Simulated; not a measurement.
# Na5Lu, a composed functional: a self-consistent calculation at fixed positions

Program: an electronic-structure code (development build), plane waves with its own PAW datasets. The cell is a known structure type with other elements put in, then strained and with its atoms displaced. It was generated, and needn't be a real material.

## Input

Lengths are in Å, energies in eV and positions fractional. Keys for the starting density, mixing and convergence are left out.

```yaml
crystal:
  lattice:
    - [5.491414, -0.033133, 0.133379]
    - [-2.774401, 4.692873, 0.104295]
    - [0.109435, 0.161992, 4.687476]
  atoms:
    - { symbol: Na, position: [0.324783, 0.669086, 0.002606] }
    - { symbol: Na, position: [0.663067, 0.336154, 0.006184] }
    - { symbol: Lu, position: [0.999734, 0.988207, 0.99893] }
    - { symbol: Na, position: [0.496196, 0.998056, 0.500889] }
    - { symbol: Na, position: [0.487631, 0.495218, 0.496443] }
    - { symbol: Na, position: [0.001673, 0.504339, 0.516074] }
kpoints:
  mp_grid: { grid: [2, 2, 2], shift: [0, 0, 0] }
magnetization:
  spin_polarized: false
scf:
  occupations: { method: fermi_dirac }
hamiltonian:
  pseudopotentials: { kind: paw }
  xc: { preset: r2scan0, exx: 0.131 }
basis:
  ecutwfc: 500
```

## Result

The hybrid ran on the mesh above. Its free energy and density were then corrected to a 4×4×4 mesh, by adding the change that an r2SCAN run showed between the two meshes.

- Free energy: -22177.8573 eV per cell, -3696.3096 eV per atom (its zero depends on the PAW datasets)
- Valence electrons: 70
- k-points at the start of the run: 8
- Spin: not polarised

Electrons near each atom are the smooth valence density's integral over a sphere (radii in Å: Na 1.40, Lu 1.40). The spheres may overlap, only waves up to 11 Å⁻¹ are summed, and the values aren't ionic charges.

| Atom | Electrons |
|---|---|
| Na 1 | 8.61 |
| Na 2 | 8.60 |
| Lu 3 | 22.74 |
| Na 4 | 8.53 |
| Na 5 | 8.52 |
| Na 6 | 8.53 |

Long-wave Fourier components of the smooth valence density, as its integral over the cell times exp(-iG·r), in electrons:

| h k l | d, Å | Re | Im |
|---|---|---|---|
| 1 -1 0 | 4.761 | 5.27 | -1.81 |
| 1 0 0 | 4.700 | 5.72 | -1.11 |
| 0 0 1 | 4.674 | 13.2 | 0.36 |
| 0 1 0 | 4.667 | 5.39 | 1.74 |
| 1 0 1 | 3.450 | 18.6 | 1.67 |
| 0 1 1 | 3.428 | 18.0 | 1.22 |
| 1 -1 1 | 3.344 | 17.6 | -2.39 |
| 1 -1 -1 | 3.326 | 17.8 | -1.24 |
| 1 0 -1 | 3.193 | 17.6 | -0.57 |
| 0 1 -1 | 3.191 | 17.6 | 1.53 |
| 2 -1 0 | 2.743 | 22.4 | -0.59 |
| 1 -2 0 | 2.724 | 22.2 | -1.29 |
| 1 1 0 | 2.690 | 22.2 | 2.17 |
| 1 1 1 | 2.422 | 32.9 | -0.25 |

This state isn't known to be the ground state.
